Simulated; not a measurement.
# Bi4Pt6S4, a composed functional: a self-consistent calculation at fixed positions

Program: an electronic-structure code (development build), plane waves with its own PAW datasets. The cell is a known structure type with other elements put in, at an estimated volume, with no exact symmetry. It was generated, and needn't be a real material.

## Input

Lengths are in Å, energies in eV and positions fractional. Keys for the starting density, mixing and convergence are left out.

```yaml
crystal:
  lattice:
    - [-4.26436131, 4.49376585, 4.28131548]
    - [4.15697393, -4.43477292, 4.11493517]
    - [4.18902374, 4.35943535, -4.22232155]
  atoms:
    - { symbol: Bi, position: [0.494946, 0.991941, 0.487474] }
    - { symbol: Bi, position: [0.006244, 0.011876, 0.015284] }
    - { symbol: Bi, position: [0.004319, 0.492331, 0.489377] }
    - { symbol: Bi, position: [0.492963, 0.498507, 0.990603] }
    - { symbol: Pt, position: [0.263944, 0.533246, 0.307489] }
    - { symbol: Pt, position: [0.744922, 0.973446, 0.235122] }
    - { symbol: Pt, position: [0.28753, 0.247679, 0.54521] }
    - { symbol: Pt, position: [0.210607, 0.746608, 0.962136] }
    - { symbol: Pt, position: [0.546945, 0.289819, 0.246897] }
    - { symbol: Pt, position: [0.958729, 0.221848, 0.748461] }
    - { symbol: S, position: [0.936428, 0.508595, 0.998848] }
    - { symbol: S, position: [0.981705, 0.932909, 0.489626] }
    - { symbol: S, position: [0.554404, 0.550746, 0.546528] }
    - { symbol: S, position: [0.496084, 0.010086, 0.962133] }
kpoints:
  mp_grid: { grid: [3, 3, 3], shift: [0.5, 0.0, 0.5] }
magnetization:
  spin_polarized: false
scf:
  occupations: { method: fermi_dirac, width: 0.0972 }
  lower_state_search: "off"
hamiltonian:
  pseudopotentials: { kind: paw }
  xc: { exchange: rpw86, correlation: lda }
basis:
  ecutwfc: 420
```

## Result

- Free energy: -130212.7206 eV per cell, -9300.9086 eV per atom (its zero depends on the PAW datasets)
- Energy extrapolated to zero smearing: -130212.6589 eV per cell
- Valence electrons: 192
- k-points at the start of the run: 14
- Spin: not polarised

Electrons near each atom are the smooth valence density's integral over a sphere (radii in Å: Bi 1.40, Pt 1.40, S 1.32). The spheres may overlap, only waves up to 11 Å⁻¹ are summed, and the values aren't ionic charges.

| Atom | Electrons |
|---|---|
| Bi 1 | 12.80 |
| Bi 2 | 12.75 |
| Bi 3 | 12.81 |
| Bi 4 | 12.80 |
| Pt 5 | 17.09 |
| Pt 6 | 17.06 |
| Pt 7 | 17.08 |
| Pt 8 | 17.11 |
| Pt 9 | 17.26 |
| Pt 10 | 17.04 |
| S 11 | 5.46 |
| S 12 | 5.51 |
| S 13 | 5.60 |
| S 14 | 5.72 |

Long-wave Fourier components of the smooth valence density, as its integral over the cell times exp(-iG·r), in electrons:

| h k l | d, Å | Re | Im |
|---|---|---|---|
| 1 0 0 | 6.132 | -1.67 | -19.7 |
| 1 -1 0 | 6.124 | -1.60 | 21.7 |
| 0 1 -1 | 6.050 | -0.28 | 21.7 |
| 0 0 1 | 6.020 | -3.67 | -22.2 |
| 1 0 -1 | 5.994 | -2.37 | -21.0 |
| 0 1 0 | 5.843 | -1.30 | -22.2 |
| 1 -1 1 | 4.426 | 2.38 | -3.98 |
| 1 1 -1 | 4.197 | 2.99 | -0.66 |
| 1 -1 -1 | 4.171 | 0.94 | -5.52 |
| 2 -1 0 | 3.598 | -10.2 | 24.2 |
| 1 -2 1 | 3.533 | -9.81 | -23.6 |
| 0 1 -2 | 3.524 | 11.8 | 31.7 |
| 1 0 1 | 3.523 | 12.4 | 27.0 |
| 2 0 -1 | 3.508 | 14.6 | -26.5 |

This state isn't known to be the ground state.
